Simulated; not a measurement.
# Cd2I3, ωPBEh: a self-consistent calculation at fixed positions

Program: an electronic-structure code (development build), plane waves with its own PAW datasets. The cell is a crystal's, with a point defect. It was generated, and needn't be a real material.

## Input

Lengths are in Å, energies in eV and positions fractional. Keys for the starting density, mixing and convergence are left out.

```yaml
crystal:
  lattice:
    - [4.354629, 0.014028, -0.044908]
    - [-2.165166, 3.652762, 0.041756]
    - [-0.144785, 0.071858, 13.694752]
  atoms:
    - { symbol: Cd, position: [0.335068, 0.685267, 0.006396] }
    - { symbol: Cd, position: [0.645135, 0.325001, 0.513184] }
    - { symbol: I, position: [0.384334, 0.70678, 0.371805] }
    - { symbol: I, position: [0.679737, 0.394751, 0.860756] }
    - { symbol: I, position: [0.018148, 0.011082, 0.139468] }
kpoints:
  mp_grid: { grid: [3, 3, 1], shift: [0, 0, 0] }
magnetization:
  spin_polarized: false
scf:
  occupations: { method: fermi_dirac, width: 0.0408 }
hamiltonian:
  pseudopotentials: { kind: paw }
  xc: wpbeh
basis:
  ecutwfc: 420
```

## Result

The hybrid ran on the mesh above. Its free energy and density were then corrected to a 5×5×2 mesh, by adding the change that a PBE run showed between the two meshes.

- Free energy: -39053.8015 eV per cell, -7810.7603 eV per atom (its zero depends on the PAW datasets)
- Valence electrons: 91
- k-points at the start of the run: 5
- Spin: not polarised

Electrons near each atom are the smooth valence density's integral over a sphere (radii in Å: Cd 1.40, I 1.40). The spheres may overlap, only waves up to 11 Å⁻¹ are summed, and the values aren't ionic charges.

| Atom | Electrons |
|---|---|
| Cd 1 | 18.43 |
| Cd 2 | 18.48 |
| I 3 | 15.05 |
| I 4 | 15.05 |
| I 5 | 15.06 |

Long-wave Fourier components of the smooth valence density, as its integral over the cell times exp(-iG·r), in electrons:

| h k l | d, Å | Re | Im |
|---|---|---|---|
| 0 0 1 | 13.692 | 9.76 | -11.1 |
| 0 0 2 | 6.846 | 30.0 | 10.8 |
| 0 0 3 | 4.564 | -12.8 | -6.75 |
| 1 0 0 | 3.753 | -19.2 | 0.47 |
| 1 -1 0 | 3.731 | -11.3 | -2.94 |
| 0 1 0 | 3.660 | -13.5 | 3.69 |
| 1 0 -1 | 3.631 | 28.0 | -6.43 |
| 1 -1 -1 | 3.621 | -10.5 | 18.0 |
| 1 0 1 | 3.608 | -4.34 | -20.2 |
| 1 -1 1 | 3.579 | 24.3 | 3.26 |
| 0 1 1 | 3.545 | 18.9 | 0.10 |
| 0 1 -1 | 3.526 | -9.85 | 27.7 |
| 0 0 4 | 3.423 | -4.19 | -7.82 |
| 1 -1 -2 | 3.309 | -14.7 | 16.5 |

This state isn't known to be the ground state.
